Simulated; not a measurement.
# CuF6Rb2, a composed functional: a self-consistent calculation at fixed positions

Program: an electronic-structure code (development build), plane waves with its own PAW datasets. The cell is a known structure type with other elements put in, then strained and with its atoms displaced. It was generated, and needn't be a real material.

## Input

Lengths are in Å, energies in eV and positions fractional. Keys for the starting density, mixing and convergence are left out.

```yaml
crystal:
  lattice:
    - [-0.01314, 4.309316, 4.364715]
    - [4.384556, -0.090417, 4.441992]
    - [4.246034, 4.24807, 0.048105]
  atoms:
    - { symbol: Cu, position: [0.96604, 0.028832, 0.001905] }
    - { symbol: F, position: [0.788007, 0.180546, 0.259822] }
    - { symbol: F, position: [0.203668, 0.841864, 0.154369] }
    - { symbol: F, position: [0.193026, 0.814075, 0.793918] }
    - { symbol: F, position: [0.827551, 0.227305, 0.770121] }
    - { symbol: F, position: [0.20739, 0.232782, 0.789247] }
    - { symbol: F, position: [0.794991, 0.803296, 0.206595] }
    - { symbol: Rb, position: [0.293065, 0.208765, 0.246191] }
    - { symbol: Rb, position: [0.766632, 0.737821, 0.745333] }
kpoints:
  mp_grid: { grid: [2, 2, 2], shift: [0, 0, 0] }
magnetization:
  spin_polarized: false
scf:
  occupations: { method: fermi_dirac }
hamiltonian:
  pseudopotentials: { kind: paw }
  xc: { exchange: pbesol, correlation: pbesol, exx: { coeff: 0.181 } }
basis:
  ecutwfc: 420
```

## Result

The hybrid ran on the mesh above. Its free energy and density were then corrected to a 4×4×4 mesh, by adding the change that a PBEsol run showed between the two meshes.

- Free energy: -17864.9428 eV per cell, -1984.9936 eV per atom (its zero depends on the PAW datasets)
- Valence electrons: 79
- k-points at the start of the run: 8
- Spin: not polarised

Electrons near each atom are the smooth valence density's integral over a sphere (radii in Å: Cu 1.40, F 0.96, Rb 1.40). The spheres may overlap, only waves up to 11 Å⁻¹ are summed, and the values aren't ionic charges.

| Atom | Electrons |
|---|---|
| Cu 1 | 21.58 |
| F 2 | 6.69 |
| F 3 | 6.72 |
| F 4 | 6.67 |
| F 5 | 6.80 |
| F 6 | 6.64 |
| F 7 | 6.73 |
| Rb 8 | 7.45 |
| Rb 9 | 7.45 |

Long-wave Fourier components of the smooth valence density, as its integral over the cell times exp(-iG·r), in electrons:

| h k l | d, Å | Re | Im |
|---|---|---|---|
| 0 1 0 | 5.131 | 30.3 | -4.05 |
| 1 0 0 | 5.012 | 27.5 | 3.40 |
| 1 1 1 | 4.989 | 27.5 | -0.69 |
| 0 0 1 | 4.917 | 25.7 | 0.71 |
| 1 1 0 | 4.378 | 17.5 | -0.83 |
| 1 0 1 | 4.322 | 20.0 | 2.55 |
| 0 1 1 | 4.319 | 18.5 | -4.73 |
| 1 2 1 | 3.119 | 14.7 | -1.14 |
| 1 -1 0 | 3.110 | 15.9 | 2.38 |
| 0 1 -1 | 3.085 | 15.8 | 5.66 |
| 2 1 1 | 3.067 | 16.0 | 3.90 |
| 1 0 -1 | 3.031 | 13.1 | -4.32 |
| 1 1 2 | 3.003 | 15.6 | 0.79 |
| 1 2 0 | 2.668 | 14.1 | -1.74 |

This state isn't known to be the ground state.
